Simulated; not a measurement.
# O8La4AuLi, a composed functional: a self-consistent calculation at fixed positions

Program: an electronic-structure code (development build), plane waves with its own PAW datasets. The cell is a slab in vacuum. It was generated, and needn't be a real material.

## Input

Lengths are in Å, energies in eV and positions fractional. Keys for the starting density, mixing and convergence are left out.

```yaml
crystal:
  lattice:
    - [5.387434, 0.0, 0.0]
    - [0.014021, -13.548358, 0.0]
    - [0.0, 0.0, 11.274521]
  atoms:
    - { symbol: O, position: [0.304571, 0.609749, 0.05978] }
    - { symbol: O, position: [0.357972, 0.120855, 0.068868] }
    - { symbol: O, position: [0.81515, 0.600279, 0.076133] }
    - { symbol: O, position: [0.840406, 0.107146, 0.092034] }
    - { symbol: La, position: [0.044693, 0.926033, 0.021826] }
    - { symbol: La, position: [0.615876, 0.780716, 0.119241] }
    - { symbol: La, position: [0.587874, 0.268254, 0.117985] }
    - { symbol: La, position: [0.078036, 0.437266, 0.042458] }
    - { symbol: Au, position: [0.062717, 0.14989, 0.18338] }
    - { symbol: O, position: [0.354997, 0.402244, 0.193307] }
    - { symbol: O, position: [0.344132, 0.908817, 0.164322] }
    - { symbol: O, position: [0.834087, 0.898366, 0.17315] }
    - { symbol: O, position: [0.823004, 0.392915, 0.200966] }
    - { symbol: Li, position: [0.044491, 0.665813, 0.198206] }
kpoints:
  mp_grid: { grid: [4, 2, 1], shift: [0.5, 0.0, 0.0] }
magnetization:
  spin_polarized: false
scf:
  occupations: { method: fermi_dirac }
  lower_state_search: "off"
hamiltonian:
  pseudopotentials: { kind: paw }
  xc:
    exchange: { pbe: { weight: 1.0, kappa: 0.495, mu: 0.2191 } }
    correlation: { pbe: { weight: 1.0, beta: 0.0427 } }
basis:
  ecutwfc: 420
```

## Result

- Free energy: -42892.5789 eV per cell, -3063.7556 eV per atom (its zero depends on the PAW datasets)
- Energy extrapolated to zero smearing: -42892.4666 eV per cell
- Valence electrons: 114
- k-points at the start of the run: 4
- Spin: not polarised

Electrons near each atom are the smooth valence density's integral over a sphere (radii in Å: O 0.95, La 1.40, Au 1.40, Li 1.40). The spheres may overlap, only waves up to 11 Å⁻¹ are summed, and the values aren't ionic charges.

| Atom | Electrons |
|---|---|
| O 1 | 5.34 |
| O 2 | 5.47 |
| O 3 | 5.38 |
| O 4 | 5.80 |
| La 5 | 8.40 |
| La 6 | 8.42 |
| La 7 | 8.30 |
| La 8 | 8.24 |
| Au 9 | 18.47 |
| O 10 | 5.47 |
| O 11 | 5.52 |
| O 12 | 5.70 |
| O 13 | 5.48 |
| Li 14 | 2.62 |

Long-wave Fourier components of the smooth valence density, as the integral over the cell of the density times exp(-iG·r), in electrons:

| h k l | d, Å | Re | Im |
|---|---|---|---|
| 0 1 0 | 13.548 | 9.64 | -12.9 |
| 0 0 1 | 11.274 | 73.4 | -69.8 |
| 0 1 1 | 8.666 | -7.94 | -11.1 |
| 0 1 -1 | 8.666 | 18.2 | 4.11 |
| 0 2 0 | 6.774 | 0.80 | -1.15 |
| 0 2 1 | 5.807 | 3.24 | 1.32 |
| 0 2 -1 | 5.807 | 3.70 | -8.30 |
| 0 0 2 | 5.637 | 1.24 | -70.6 |
| 1 0 0 | 5.387 | 17.3 | -2.49 |
| 0 1 2 | 5.205 | -12.4 | 2.58 |
| 0 1 -2 | 5.205 | 4.53 | 18.2 |
| 1 1 0 | 5.008 | 2.14 | -8.73 |
| 1 -1 0 | 5.004 | 12.5 | 6.02 |
| 1 0 1 | 4.861 | 10.3 | -11.7 |

This state isn't known to be the ground state.
